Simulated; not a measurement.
# Lu2Sn4, a composed functional: a self-consistent calculation at fixed positions

Program: an electronic-structure code (development build), plane waves with its own PAW datasets. The cell is a known structure type with other elements put in, at an estimated volume. It was generated, and needn't be a real material.

## Input

Lengths are in Å, energies in eV and positions fractional. Keys for the starting density, mixing and convergence are left out.

```yaml
crystal:
  lattice:
    - [0.0, 0.0, 5.705129]
    - [3.496479, -3.496479, 2.852565]
    - [3.496479, 3.496479, -2.852565]
  atoms:
    - { symbol: Lu, position: [0.25, 0.0, 0.0] }
    - { symbol: Lu, position: [0.75, 0.0, 0.0] }
    - { symbol: Sn, position: [0.658, 0.5, 0.816] }
    - { symbol: Sn, position: [0.158, 0.184, 0.5] }
    - { symbol: Sn, position: [0.342, 0.5, 0.184] }
    - { symbol: Sn, position: [0.842, 0.816, 0.5] }
kpoints:
  mp_grid: { grid: [3, 2, 2], shift: [0, 0, 0] }
magnetization:
  spin_polarized: false
scf:
  occupations: { method: fermi_dirac }
hamiltonian:
  pseudopotentials: { kind: paw }
  xc:
    exchange: pbe
    correlation: pbe
    exx: { coeff: 0.499, omega: 0.172 }
basis:
  ecutwfc: 420
```

## Result

The hybrid ran on the mesh above. Its free energy and density were then corrected to a 4×4×4 mesh, by adding the change that a PBE run showed between the two meshes.

- Free energy: -53594.8674 eV per cell, -8932.4779 eV per atom (its zero depends on the PAW datasets)
- Valence electrons: 106
- k-points at the start of the run: 6
- Spin: not polarised

Electrons near each atom are the smooth valence density's integral over a sphere (radii in Å: Lu 1.40, Sn 1.40). The spheres may overlap, only waves up to 11 Å⁻¹ are summed, and the values aren't ionic charges.

| Atom | Electrons |
|---|---|
| Lu 1 | 23.13 |
| Lu 2 | 23.13 |
| Sn 3 | 12.30 |
| Sn 4 | 12.30 |
| Sn 5 | 12.30 |
| Sn 6 | 12.30 |

Long-wave Fourier components of the smooth valence density, as the integral over the cell of the density times exp(-iG·r), in electrons:

| h k l | d, Å | Re | Im |
|---|---|---|---|
| 0 0 1 | 4.945 | 29.3 | 0.00 |
| 0 1 0 | 4.945 | 29.3 | 0.00 |
| 0 1 1 | 3.497 | 22.3 | 0.00 |
| 0 1 -1 | 3.497 | 22.3 | 0.00 |
| 2 1 -1 | 2.853 | -1.93 | 0.00 |
| 1 0 1 | 2.742 | -23.0 | 0.00 |
| 1 0 -2 | 2.742 | 23.0 | 0.00 |
| 1 1 1 | 2.742 | 23.0 | 0.00 |
| 1 1 -2 | 2.742 | -23.0 | 0.00 |
| 1 2 0 | 2.742 | -23.0 | 0.00 |
| 1 2 -1 | 2.742 | 23.0 | 0.00 |
| 1 -1 0 | 2.742 | 23.0 | 0.00 |
| 1 -1 -1 | 2.742 | -23.0 | 0.00 |
| 0 0 2 | 2.472 | 34.2 | 0.00 |

This state isn't known to be the ground state.
